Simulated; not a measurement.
# KFeN3O6, a composed functional: a self-consistent calculation at fixed positions

Program: an electronic-structure code (development build), plane waves with its own PAW datasets. The cell is a known structure type with other elements put in, at an estimated volume. It was generated, and needn't be a real material.

## Input

Lengths are in Å, energies in eV and positions fractional. Keys for the starting density, mixing and convergence are left out.

```yaml
crystal:
  lattice:
    - [5.3293569, 0.0, 0.0]
    - [0.0, 5.3293569, 0.0]
    - [0.0, 0.0, 5.3293569]
  atoms:
    - { symbol: K, position: [0.0, 0.0, 0.0] }
    - { symbol: Fe, position: [0.5, 0.5, 0.5] }
    - { symbol: "N", position: [0.0, 0.5, 0.5] }
    - { symbol: "N", position: [0.5, 0.0, 0.5] }
    - { symbol: "N", position: [0.5, 0.5, 0.0] }
    - { symbol: O, position: [0.0, 0.24, 0.5] }
    - { symbol: O, position: [0.0, 0.76, 0.5] }
    - { symbol: O, position: [0.5, 0.0, 0.24] }
    - { symbol: O, position: [0.5, 0.0, 0.76] }
    - { symbol: O, position: [0.24, 0.5, 0.0] }
    - { symbol: O, position: [0.76, 0.5, 0.0] }
kpoints:
  mp_grid: { grid: [4, 4, 4], shift: [0.0, 0.0, 0.0] }
magnetization:
  spin_polarized: false
scf:
  occupations: { method: fermi_dirac }
  lower_state_search: "off"
hamiltonian:
  pseudopotentials: { kind: paw }
  xc: { exchange: { b88: 0.35, rpw86: 0.65 }, correlation: pbesol }
basis:
  ecutwfc: 420
```

## Result

- Free energy: -10635.1253 eV per cell, -966.8296 eV per atom (its zero depends on the PAW datasets)
- Energy extrapolated to zero smearing: -10634.7921 eV per cell
- Valence electrons: 76
- k-points at the start of the run: 11
- Spin: not polarised

Electrons near each atom are the smooth valence density's integral over a sphere (radii in Å: K 1.40, Fe 1.40, N 1.02, O 0.95). The spheres may overlap, only waves up to 11 Å⁻¹ are summed, and the values aren't ionic charges.

| Atom | Electrons |
|---|---|
| K 1 | 7.82 |
| Fe 2 | 14.81 |
| N 3 | 5.14 |
| N 4 | 5.14 |
| N 5 | 5.14 |
| O 6 | 5.58 |
| O 7 | 5.58 |
| O 8 | 5.58 |
| O 9 | 5.58 |
| O 10 | 5.58 |
| O 11 | 5.58 |

Long-wave Fourier components of the smooth valence density, as its integral over the cell times exp(-iG·r), in electrons:

| h k l | d, Å | Re | Im |
|---|---|---|---|
| 0 0 1 | 5.329 | -10.4 | 0.00 |
| 0 1 0 | 5.329 | -10.4 | 0.00 |
| 1 0 0 | 5.329 | -10.4 | 0.00 |
| 0 1 1 | 3.768 | 5.28 | 0.00 |
| 0 1 -1 | 3.768 | 5.28 | 0.00 |
| 1 0 1 | 3.768 | 5.28 | 0.00 |
| 1 0 -1 | 3.768 | 5.28 | 0.00 |
| 1 1 0 | 3.768 | 5.28 | 0.00 |
| 1 -1 0 | 3.768 | 5.28 | 0.00 |
| 1 1 1 | 3.077 | 1.37 | 0.00 |
| 1 1 -1 | 3.077 | 1.37 | 0.00 |
| 1 -1 1 | 3.077 | 1.37 | 0.00 |
| 1 -1 -1 | 3.077 | 1.37 | 0.00 |
| 0 0 2 | 2.665 | 31.2 | 0.00 |

This state isn't known to be the ground state.
